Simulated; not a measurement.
# Mo4S8Ga, PBE: a self-consistent calculation at fixed positions

Program: an electronic-structure code (development build), plane waves with its own PAW datasets. The cell is a slab in vacuum. It was generated, and needn't be a real material.

## Input

Lengths are in Å, energies in eV and positions fractional. Keys for the starting density, mixing and convergence are left out.

```yaml
crystal:
  lattice:
    - [6.812588, 0.0, 0.0]
    - [3.426749, -6.094032, 0.0]
    - [0.0, 0.0, 14.46736]
  atoms:
    - { symbol: Mo, position: [0.656882, 0.689624, 0.317587] }
    - { symbol: Mo, position: [0.069002, 0.680239, 0.316422] }
    - { symbol: Mo, position: [0.666709, 0.097402, 0.31462] }
    - { symbol: Mo, position: [0.459386, 0.47807, 0.077325] }
    - { symbol: S, position: [0.633898, 0.649452, 0.00936] }
    - { symbol: S, position: [0.100092, 0.646875, 0.008068] }
    - { symbol: S, position: [0.6317, 0.11059, 0.00762] }
    - { symbol: S, position: [0.794352, 0.820604, 0.197324] }
    - { symbol: S, position: [0.303327, 0.333517, 0.211079] }
    - { symbol: S, position: [0.758974, 0.340852, 0.212718] }
    - { symbol: S, position: [0.317341, 0.784397, 0.206341] }
    - { symbol: S, position: [0.47227, 0.500968, 0.401031] }
    - { symbol: Ga, position: [0.13361, 0.143359, 0.155914] }
kpoints:
  mp_grid: { grid: [3, 3, 1], shift: [0.5, 0.5, 0.0] }
magnetization:
  spin_polarized: false
scf:
  occupations: { method: fermi_dirac }
  lower_state_search: "off"
hamiltonian:
  pseudopotentials: { kind: paw }
  xc: pbe
basis:
  ecutwfc: 420
```

## Result

- Free energy: -30820.1415 eV per cell, -2370.7801 eV per atom (its zero depends on the PAW datasets)
- Energy extrapolated to zero smearing: -30819.9280 eV per cell
- Valence electrons: 117
- k-points at the start of the run: 5
- Spin: not polarised

Electrons near each atom are the smooth valence density's integral over a sphere (radii in Å: Mo 1.40, S 1.32, Ga 1.40). The spheres may overlap, only waves up to 11 Å⁻¹ are summed, and the values aren't ionic charges.

| Atom | Electrons |
|---|---|
| Mo 1 | 12.46 |
| Mo 2 | 12.41 |
| Mo 3 | 12.38 |
| Mo 4 | 12.53 |
| S 5 | 5.14 |
| S 6 | 5.09 |
| S 7 | 5.03 |
| S 8 | 5.44 |
| S 9 | 5.34 |
| S 10 | 5.33 |
| S 11 | 5.33 |
| S 12 | 5.23 |
| Ga 13 | 11.97 |

Long-wave Fourier components of the smooth valence density, as the integral over the cell of the density times exp(-iG·r), in electrons:

| h k l | d, Å | Re | Im |
|---|---|---|---|
| 0 0 1 | 14.467 | 21.6 | -80.5 |
| 0 0 2 | 7.234 | -23.1 | -1.15 |
| 0 1 0 | 6.094 | -13.2 | 9.89 |
| 1 1 0 | 5.955 | 7.64 | 13.9 |
| 1 0 0 | 5.938 | -14.7 | 7.58 |
| 0 1 1 | 5.616 | 1.61 | -3.22 |
| 0 1 -1 | 5.616 | -10.6 | -11.0 |
| 1 1 1 | 5.507 | 12.4 | -4.69 |
| 1 1 -1 | 5.507 | -1.32 | -1.10 |
| 1 0 1 | 5.493 | 1.24 | -2.89 |
| 1 0 -1 | 5.493 | -9.40 | -12.9 |
| 0 0 3 | 4.822 | 22.9 | 3.37 |
| 0 1 2 | 4.661 | -27.8 | -3.42 |
| 0 1 -2 | 4.661 | 7.03 | -1.68 |

This state isn't known to be the ground state.
